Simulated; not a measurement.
# K4Zn4Sb4, PBE: a self-consistent calculation at fixed positions

Program: an electronic-structure code (development build), plane waves with its own PAW datasets. The cell is strained, with displaced atoms. It was generated, and needn't be a real material.

## Input

Lengths are in Å, energies in eV and positions fractional. Keys for the starting density, mixing and convergence are left out.

```yaml
crystal:
  lattice:
    - [6.876873, 4.019795, 0.054268]
    - [-2.289055, 4.01419, -0.032475]
    - [4.683273, -0.026011, 10.726129]
  atoms:
    - { symbol: K, position: [0.012734, 0.033347, 0.999271] }
    - { symbol: K, position: [0.497038, 0.50784, 0.005384] }
    - { symbol: K, position: [0.253319, 0.740666, 0.506023] }
    - { symbol: K, position: [0.749898, 0.238331, 0.496431] }
    - { symbol: Zn, position: [0.295378, 0.378036, 0.742171] }
    - { symbol: Zn, position: [0.780835, 0.853493, 0.746427] }
    - { symbol: Zn, position: [0.213165, 0.128307, 0.24672] }
    - { symbol: Zn, position: [0.70741, 0.603331, 0.25067] }
    - { symbol: Sb, position: [0.045075, 0.623368, 0.247213] }
    - { symbol: Sb, position: [0.527472, 0.102426, 0.251584] }
    - { symbol: Sb, position: [0.458849, 0.892045, 0.759139] }
    - { symbol: Sb, position: [0.946552, 0.368952, 0.752496] }
kpoints:
  mp_grid: { grid: [3, 4, 2], shift: [0.5, 0.5, 0.5] }
magnetization:
  spin_polarized: false
scf:
  occupations: { method: fermi_dirac }
  lower_state_search: "off"
hamiltonian:
  pseudopotentials: { kind: paw }
  xc: pbe
basis:
  ecutwfc: 420
```

## Result

- Free energy: -45370.0685 eV per cell, -3780.8390 eV per atom (its zero depends on the PAW datasets)
- Energy extrapolated to zero smearing: -45370.0682 eV per cell
- Valence electrons: 144
- k-points at the start of the run: 12
- Spin: not polarised

Electrons near each atom are the smooth valence density's integral over a sphere (radii in Å: K 1.40, Zn 1.40, Sb 1.40). The spheres may overlap, only waves up to 11 Å⁻¹ are summed, and the values aren't ionic charges.

| Atom | Electrons |
|---|---|
| K 1 | 7.83 |
| K 2 | 7.84 |
| K 3 | 7.83 |
| K 4 | 7.83 |
| Zn 5 | 11.13 |
| Zn 6 | 11.24 |
| Zn 7 | 11.24 |
| Zn 8 | 11.13 |
| Sb 9 | 13.19 |
| Sb 10 | 13.20 |
| Sb 11 | 13.22 |
| Sb 12 | 13.16 |

Long-wave Fourier components of the smooth valence density, as the integral over the cell of the density times exp(-iG·r), in electrons:

| h k l | d, Å | Re | Im |
|---|---|---|---|
| 0 0 1 | 10.681 | 0.53 | -0.15 |
| 1 0 1 | 7.497 | -2.24 | -1.22 |
| 1 0 0 | 7.429 | -2.20 | -1.10 |
| 1 0 2 | 5.345 | -0.17 | -1.52 |
| 0 0 2 | 5.341 | -63.3 | -0.86 |
| 1 0 -1 | 5.273 | 2.27 | -0.66 |
| 0 1 -1 | 4.529 | 0.50 | -0.84 |
| 0 1 0 | 4.503 | -0.09 | -1.27 |
| 1 1 0 | 4.016 | -18.8 | -3.90 |
| 2 0 1 | 3.982 | -13.8 | -2.93 |
| 1 -1 1 | 3.978 | -15.9 | 0.69 |
| 0 1 -2 | 3.901 | 0.11 | -2.53 |
| 0 1 1 | 3.851 | 0.06 | -0.27 |
| 1 0 3 | 3.787 | 3.47 | 0.86 |

This state isn't known to be the ground state.
